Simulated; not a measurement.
# Ge4W, PBEsol: a self-consistent calculation at fixed positions

Program: an electronic-structure code (development build), plane waves with its own PAW datasets. The cell is a known structure type with other elements put in, at an estimated volume. It was generated, and needn't be a real material.

## Input

Lengths are in Å, energies in eV and positions fractional. Keys for the starting density, mixing and convergence are left out.

```yaml
crystal:
  lattice:
    - [0.0, 0.0, 4.0936038]
    - [3.30092215, -3.30092215, 2.0468019]
    - [3.30092215, 3.30092215, -2.0468019]
  atoms:
    - { symbol: Ge, position: [0.4, 0.8, 0.6] }
    - { symbol: Ge, position: [0.2, 0.4, 0.8] }
    - { symbol: Ge, position: [0.6, 0.2, 0.4] }
    - { symbol: Ge, position: [0.8, 0.6, 0.2] }
    - { symbol: W, position: [0.0, 0.0, 0.0] }
kpoints:
  mp_grid: { grid: [5, 4, 4], shift: [0.5, 0.0, 0.0] }
magnetization:
  spin_polarized: false
scf:
  occupations: { method: fermi_dirac }
  lower_state_search: "off"
hamiltonian:
  pseudopotentials: { kind: paw }
  xc: pbesol
basis:
  ecutwfc: 420
```

## Result

- Free energy: -27268.2466 eV per cell, -5453.6493 eV per atom (its zero depends on the PAW datasets)
- Energy extrapolated to zero smearing: -27268.1796 eV per cell
- Valence electrons: 70
- k-points at the start of the run: 42
- Spin: not polarised

Electrons near each atom are the smooth valence density's integral over a sphere (radii in Å: Ge 1.40, W 1.40). The spheres may overlap, only waves up to 11 Å⁻¹ are summed, and the values aren't ionic charges.

| Atom | Electrons |
|---|---|
| Ge 1 | 12.84 |
| Ge 2 | 12.84 |
| Ge 3 | 12.84 |
| Ge 4 | 12.84 |
| W 5 | 12.15 |

Long-wave Fourier components of the smooth valence density, as its integral over the cell times exp(-iG·r), in electrons:

| h k l | d, Å | Re | Im |
|---|---|---|---|
| 0 0 1 | 4.668 | -1.21 | 0.00 |
| 0 1 0 | 4.668 | -1.21 | 0.00 |
| 1 0 0 | 3.479 | -1.90 | 0.00 |
| 1 0 -1 | 3.479 | -1.89 | 0.00 |
| 1 1 0 | 3.479 | -1.89 | 0.00 |
| 1 1 -1 | 3.479 | -1.89 | 0.00 |
| 0 1 1 | 3.301 | -2.05 | 0.00 |
| 0 1 -1 | 3.301 | -2.04 | 0.00 |
| 1 0 1 | 2.395 | 38.6 | 0.00 |
| 1 0 -2 | 2.395 | -3.05 | 0.00 |
| 1 1 1 | 2.395 | -3.05 | 0.00 |
| 1 1 -2 | 2.395 | 38.7 | 0.00 |
| 1 2 0 | 2.395 | 38.7 | 0.00 |
| 1 2 -1 | 2.395 | -3.05 | 0.00 |

This state isn't known to be the ground state.
